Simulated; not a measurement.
# IrCs2Br6, LDA with spin-orbit coupling: a self-consistent calculation at fixed positions

Program: an electronic-structure code (development build), plane waves with its own PAW datasets. The cell is a known structure type with other elements put in, at an estimated volume. It was generated, and needn't be a real material.

## Input

Lengths are in Å, energies in eV and positions fractional. Keys for the starting density, mixing and convergence are left out.

```yaml
crystal:
  lattice:
    - [3.656257, 6.332822, 0.0]
    - [-3.656257, 6.332822, 0.0]
    - [0.0, 0.0, 5.870166]
  atoms:
    - { symbol: Ir, position: [0.0, 0.0, 0.5] }
    - { symbol: Cs, position: [0.6667, 0.6666, 0.20338] }
    - { symbol: Cs, position: [0.3333, 0.3334, 0.79662] }
    - { symbol: Br, position: [0.15652, 0.15648, 0.2798] }
    - { symbol: Br, position: [0.687, 0.15652, 0.2798] }
    - { symbol: Br, position: [0.15648, 0.687, 0.2798] }
    - { symbol: Br, position: [0.313, 0.84352, 0.7202] }
    - { symbol: Br, position: [0.84352, 0.84348, 0.7202] }
    - { symbol: Br, position: [0.84348, 0.313, 0.7202] }
kpoints:
  mp_grid: { grid: [3, 3, 3], shift: [0.0, 0.0, 0.5] }
magnetization:
  noncollinear: true
  spin_orbit: true
scf:
  occupations: { method: fermi_dirac }
hamiltonian:
  pseudopotentials: { kind: paw_fr }
  xc: lda
basis:
  ecutwfc: 420
```

## Result

- Free energy: -38885.7048 eV per cell, -4320.6339 eV per atom (its zero depends on the PAW datasets)
- Energy extrapolated to zero smearing: -38885.6313 eV per cell
- Valence electrons: 77
- k-points at the start of the run: 10
- Spin: spinor wavefunctions, with every site's spin moment under 0.01 μB

Electrons near each atom are the smooth valence density's integral over a sphere (radii in Å: Ir 1.40, Cs 1.40, Br 1.40). The spheres may overlap, only waves up to 11 Å⁻¹ are summed, and the values aren't ionic charges.

| Atom | Electrons |
|---|---|
| Ir 1 | 16.38 |
| Cs 2 | 6.67 |
| Cs 3 | 6.67 |
| Br 4 | 6.19 |
| Br 5 | 6.19 |
| Br 6 | 6.19 |
| Br 7 | 6.19 |
| Br 8 | 6.19 |
| Br 9 | 6.19 |

Long-wave Fourier components of the smooth valence density, as its integral over the cell times exp(-iG·r), in electrons:

| h k l | d, Å | Re | Im |
|---|---|---|---|
| 0 1 0 | 6.333 | 16.4 | 0.00 |
| 1 0 0 | 6.333 | 16.4 | 0.00 |
| 1 1 0 | 6.333 | 16.4 | 0.00 |
| 0 0 1 | 5.870 | -17.0 | 0.00 |
| 0 1 1 | 4.305 | -13.5 | 0.00 |
| 0 1 -1 | 4.305 | -17.1 | 0.00 |
| 1 0 1 | 4.305 | -13.5 | 0.00 |
| 1 0 -1 | 4.305 | -17.1 | 0.00 |
| 1 1 1 | 4.305 | -17.1 | 0.00 |
| 1 1 -1 | 4.305 | -13.5 | 0.00 |
| 1 -1 0 | 3.656 | 12.3 | 0.00 |
| 1 2 0 | 3.656 | 12.3 | 0.00 |
| 2 1 0 | 3.656 | 12.3 | 0.00 |
| 0 2 0 | 3.166 | -2.17 | 0.00 |

This state isn't known to be the ground state.
